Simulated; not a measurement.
# Si2As2Ba2, revPBE: a self-consistent calculation at fixed positions

Program: an electronic-structure code (development build), plane waves with its own PAW datasets. The cell is a known structure type with other elements put in, at an estimated volume. It was generated, and needn't be a real material.

## Input

Lengths are in Å, energies in eV and positions fractional. Keys for the starting density, mixing and convergence are left out.

```yaml
crystal:
  lattice:
    - [3.888443, 0.0, 0.0]
    - [0.0, 3.888443, 0.0]
    - [0.0, 0.0, 8.731495]
  atoms:
    - { symbol: Si, position: [0.0, 0.0, 0.0] }
    - { symbol: Si, position: [0.5, 0.5, 0.0] }
    - { symbol: As, position: [0.5, 0.0, 0.609] }
    - { symbol: As, position: [0.0, 0.5, 0.391] }
    - { symbol: Ba, position: [0.5, 0.0, 0.256] }
    - { symbol: Ba, position: [0.0, 0.5, 0.744] }
kpoints:
  mp_grid: { grid: [5, 5, 2], shift: [0.0, 0.0, 0.5] }
magnetization:
  spin_polarized: false
scf:
  occupations: { method: fermi_dirac, width: 0.0422 }
  lower_state_search: "off"
hamiltonian:
  pseudopotentials: { kind: paw }
  xc: revpbe
basis:
  ecutwfc: 420
```

## Result

- Free energy: -22905.9976 eV per cell, -3817.6663 eV per atom (its zero depends on the PAW datasets)
- Energy extrapolated to zero smearing: -22905.9786 eV per cell
- Valence electrons: 58
- k-points at the start of the run: 6
- Spin: not polarised

Electrons near each atom are the smooth valence density's integral over a sphere (radii in Å: Si 1.40, As 1.40, Ba 1.40). The spheres may overlap, only waves up to 11 Å⁻¹ are summed, and the values aren't ionic charges.

| Atom | Electrons |
|---|---|
| Si 1 | 3.22 |
| Si 2 | 3.22 |
| As 3 | 13.95 |
| As 4 | 13.95 |
| Ba 5 | 7.65 |
| Ba 6 | 7.65 |

Long-wave Fourier components of the smooth valence density, as its integral over the cell times exp(-iG·r), in electrons:

| h k l | d, Å | Re | Im |
|---|---|---|---|
| 0 0 1 | 8.732 | -15.8 | 0.00 |
| 0 0 2 | 4.366 | -2.30 | 0.00 |
| 0 1 1 | 3.552 | 0.00 | 5.02 |
| 0 1 -1 | 3.552 | 0.00 | -5.02 |
| 1 0 1 | 3.552 | 0.00 | -5.02 |
| 1 0 -1 | 3.552 | 0.00 | 5.02 |
| 0 0 3 | 2.910 | 11.7 | 0.00 |
| 0 1 2 | 2.904 | 0.00 | -18.7 |
| 0 1 -2 | 2.904 | 0.00 | 18.7 |
| 1 0 2 | 2.904 | 0.00 | 18.7 |
| 1 0 -2 | 2.904 | 0.00 | -18.7 |
| 1 1 0 | 2.749 | -23.1 | 0.00 |
| 1 -1 0 | 2.749 | -23.1 | 0.00 |
| 1 1 1 | 2.623 | 15.5 | 0.00 |

This state isn't known to be the ground state.
